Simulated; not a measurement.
# In3TbSc3SnB, r2SCAN: a self-consistent calculation at fixed positions

Program: an electronic-structure code (development build), plane waves with its own PAW datasets. The cell is a stack of two films. It was generated, and needn't be a real material.

## Input

Lengths are in Å, energies in eV and positions fractional. Keys for the starting density, mixing and convergence are left out.

```yaml
crystal:
  lattice:
    - [4.576309, 0.164813, 0.045859]
    - [0.164813, 4.486184, -0.028883]
    - [0.095522, -0.060162, 9.640384]
  atoms:
    - { symbol: In, position: [0.383116, 0.978481, 0.358907] }
    - { symbol: In, position: [0.890041, 0.517372, 0.347693] }
    - { symbol: In, position: [0.854363, 0.995949, 0.123682] }
    - { symbol: Tb, position: [0.322498, 0.543755, 0.136181] }
    - { symbol: Sc, position: [0.832669, 0.819297, 0.848981] }
    - { symbol: Sc, position: [0.269343, 0.85872, 0.620087] }
    - { symbol: Sc, position: [0.800978, 0.351963, 0.614394] }
    - { symbol: Sn, position: [0.294166, 0.385852, 0.859743] }
    - { symbol: B, position: [0.806562, 0.831932, 0.617328] }
kpoints:
  mp_grid: { grid: [4, 4, 2], shift: [0.0, 0.5, 0.0] }
magnetization:
  spin_polarized: false
scf:
  occupations: { method: fermi_dirac, width: 0.0336 }
  lower_state_search: standard
hamiltonian:
  pseudopotentials: { kind: paw }
  xc: r2scan
basis:
  ecutwfc: 500
```

## Result

- Free energy: -39404.0733 eV per cell, -4378.2304 eV per atom (its zero depends on the PAW datasets)
- Valence electrons: 108
- Spin: not polarised

Electrons near each atom are the smooth valence density's integral over a sphere (radii in Å: In 1.40, Tb 1.40, Sc 1.40, Sn 1.40, B 1.15). The spheres may overlap, only waves up to 11 Å⁻¹ are summed, and the values aren't ionic charges.

| Atom | Electrons |
|---|---|
| In 1 | 11.61 |
| In 2 | 11.60 |
| In 3 | 11.62 |
| Tb 4 | 16.97 |
| Sc 5 | 9.61 |
| Sc 6 | 9.79 |
| Sc 7 | 9.76 |
| Sn 8 | 12.45 |
| B 9 | 2.98 |

Long-wave Fourier components of the smooth valence density, as its integral over the cell times exp(-iG·r), in electrons:

| h k l | d, Å | Re | Im |
|---|---|---|---|
| 0 0 1 | 9.638 | 2.73 | -7.26 |
| 0 0 2 | 4.819 | -10.5 | -6.03 |
| 1 0 0 | 4.566 | 3.55 | -7.16 |
| 0 1 0 | 4.477 | -7.45 | 8.93 |
| 1 0 1 | 4.160 | -4.17 | -3.59 |
| 1 0 -1 | 4.094 | 2.24 | -8.79 |
| 0 1 -1 | 4.082 | -9.55 | -1.75 |
| 0 1 1 | 4.039 | -3.53 | 1.76 |
| 1 0 2 | 3.349 | -0.21 | 0.50 |
| 1 1 0 | 3.320 | 0.70 | 9.62 |
| 0 1 -2 | 3.303 | 0.10 | -1.06 |
| 1 0 -2 | 3.281 | -0.52 | 2.11 |
| 0 1 2 | 3.258 | 6.06 | -3.33 |
| 0 0 3 | 3.213 | -5.77 | -0.30 |

This state isn't known to be the ground state.
